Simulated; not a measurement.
# Ba2Rh2Na2H6, PBE: a self-consistent calculation at fixed positions

Program: an electronic-structure code (development build), plane waves with its own PAW datasets. The cell is a known structure type with other elements put in, then strained and with its atoms displaced. It was generated, and needn't be a real material.

## Input

Lengths are in Å, energies in eV and positions fractional. Keys for the starting density, mixing and convergence are left out.

```yaml
crystal:
  lattice:
    - [2.980006, 5.288587, -0.015808]
    - [-3.036022, 5.320928, -0.036579]
    - [0.020815, -0.030311, 6.065206]
  atoms:
    - { symbol: Ba, position: [0.675179, 0.655667, 0.271504] }
    - { symbol: Ba, position: [0.353416, 0.327878, 0.764398] }
    - { symbol: Rh, position: [0.346202, 0.294345, 0.218777] }
    - { symbol: Rh, position: [0.642325, 0.677605, 0.75014] }
    - { symbol: Na, position: [0.992048, 0.99755, 0.002012] }
    - { symbol: Na, position: [0.982755, 0.00256, 0.521439] }
    - { symbol: H, position: [0.160178, 0.149521, 0.248251] }
    - { symbol: H, position: [0.82918, 0.316515, 0.746767] }
    - { symbol: H, position: [0.695378, 0.145025, 0.264906] }
    - { symbol: H, position: [0.860316, 0.8437, 0.717726] }
    - { symbol: H, position: [0.148694, 0.718607, 0.261684] }
    - { symbol: H, position: [0.318647, 0.821767, 0.770211] }
kpoints:
  mp_grid: { grid: [4, 4, 3], shift: [0.0, 0.0, 0.0] }
magnetization:
  spin_polarized: false
scf:
  occupations: { method: fermi_dirac }
  lower_state_search: "off"
hamiltonian:
  pseudopotentials: { kind: paw }
  xc: pbe
basis:
  ecutwfc: 420
```

## Result

- Free energy: -27774.6808 eV per cell, -2314.5567 eV per atom (its zero depends on the PAW datasets)
- Energy extrapolated to zero smearing: -27774.5625 eV per cell
- Valence electrons: 78
- k-points at the start of the run: 26
- Spin: not polarised

Electrons near each atom are the smooth valence density's integral over a sphere (radii in Å: Ba 1.40, Rh 1.40, Na 1.40, H 0.66). The spheres may overlap, only waves up to 11 Å⁻¹ are summed, and the values aren't ionic charges.

| Atom | Electrons |
|---|---|
| Ba 1 | 7.40 |
| Ba 2 | 7.42 |
| Rh 3 | 16.17 |
| Rh 4 | 16.20 |
| Na 5 | 8.37 |
| Na 6 | 8.44 |
| H 7 | 0.65 |
| H 8 | 0.63 |
| H 9 | 0.64 |
| H 10 | 0.62 |
| H 11 | 0.59 |
| H 12 | 0.67 |

Long-wave Fourier components of the smooth valence density, as its integral over the cell times exp(-iG·r), in electrons:

| h k l | d, Å | Re | Im |
|---|---|---|---|
| 0 0 1 | 6.065 | 2.48 | 1.27 |
| 1 1 0 | 5.304 | -4.15 | -0.39 |
| 0 1 0 | 5.257 | -0.05 | -1.06 |
| 1 0 0 | 5.209 | -7.38 | 1.26 |
| 1 1 -1 | 4.012 | -14.8 | -1.50 |
| 0 1 -1 | 3.994 | 15.8 | -1.98 |
| 1 1 1 | 3.973 | 12.0 | 6.35 |
| 1 0 1 | 3.954 | -14.7 | -4.68 |
| 0 1 1 | 3.951 | -16.8 | -4.51 |
| 1 0 -1 | 3.950 | 11.8 | -2.85 |
| 1 2 0 | 3.063 | 40.0 | 6.28 |
| 2 1 0 | 3.034 | 40.1 | 4.92 |
| 0 0 2 | 3.032 | -18.5 | -4.46 |
| 1 -1 0 | 3.008 | 39.5 | -1.19 |

This state isn't known to be the ground state.
